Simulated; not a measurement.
# OSiH4, r2SCAN: a self-consistent calculation at fixed positions

Program: an electronic-structure code (development build), plane waves with its own PAW datasets. The system is an isolated atom, molecule or cluster in a periodic box.

## Input

Lengths are in Å, energies in eV and positions fractional. Keys for the starting density, mixing and convergence are left out.

```yaml
crystal:
  lattice:
    - [9.541729, 0.0, 0.0]
    - [0.0, 9.613873, 0.0]
    - [0.0, 0.0, 9.166964]
  atoms:
    - { symbol: O, position: [0.630296073, 0.553102251, 0.46918202] }
    - { symbol: Si, position: [0.45941621, 0.491198921, 0.476569106] }
    - { symbol: H, position: [0.630067072, 0.633070377, 0.406603834] }
    - { symbol: H, position: [0.369703927, 0.598024408, 0.406261447] }
    - { symbol: H, position: [0.408352448, 0.461640478, 0.615181784] }
    - { symbol: H, position: [0.45161042, 0.366929623, 0.384818216] }
kpoints:
  mp_grid: { grid: [1, 1, 1], shift: [0.0, 0.0, 0.0] }
magnetization:
  spin_polarized: false
scf:
  occupations: { method: fermi_dirac }
  lower_state_search: "off"
hamiltonian:
  pseudopotentials: { kind: paw }
  xc: r2scan
basis:
  ecutwfc: 500
```

## Result

- Free energy: -1271.6726 eV per cell, -211.9454 eV per atom (its zero depends on the PAW datasets)
- Energy extrapolated to zero smearing: -1271.6726 eV per cell
- Valence electrons: 14
- k-points at the start of the run: 1
- Spin: not polarised

Electrons near each atom are the smooth valence density's integral over a sphere (radii in Å: O 0.95, Si 1.40, H 0.66). The spheres may overlap, only waves up to 11 Å⁻¹ are summed, and the values aren't ionic charges.

| Atom | Electrons |
|---|---|
| O 1 | 5.91 |
| Si 2 | 4.51 |
| H 3 | 1.07 |
| H 4 | 0.74 |
| H 5 | 0.79 |
| H 6 | 0.75 |

Long-wave Fourier components of the smooth valence density, as its integral over the cell times exp(-iG·r), in electrons:

| h k l | d, Å | Re | Im |
|---|---|---|---|
| 0 1 0 | 9.614 | -12.1 | 1.97 |
| 1 0 0 | 9.542 | -10.3 | 2.60 |
| 0 0 1 | 9.167 | -12.2 | -2.64 |
| 1 1 0 | 6.772 | 7.12 | -3.46 |
| 1 -1 0 | 6.772 | 10.6 | -1.42 |
| 0 1 1 | 6.634 | 11.1 | 0.08 |
| 0 1 -1 | 6.634 | 9.99 | -3.98 |
| 1 0 1 | 6.611 | 9.65 | -0.85 |
| 1 0 -1 | 6.611 | 8.18 | -4.66 |
| 1 1 1 | 5.447 | -7.12 | 2.46 |
| 1 1 -1 | 5.447 | -5.11 | 4.82 |
| 1 -1 1 | 5.447 | -9.76 | -0.22 |
| 1 -1 -1 | 5.447 | -8.84 | 3.19 |
| 0 2 0 | 4.807 | 7.59 | -3.40 |

This state isn't known to be the ground state.
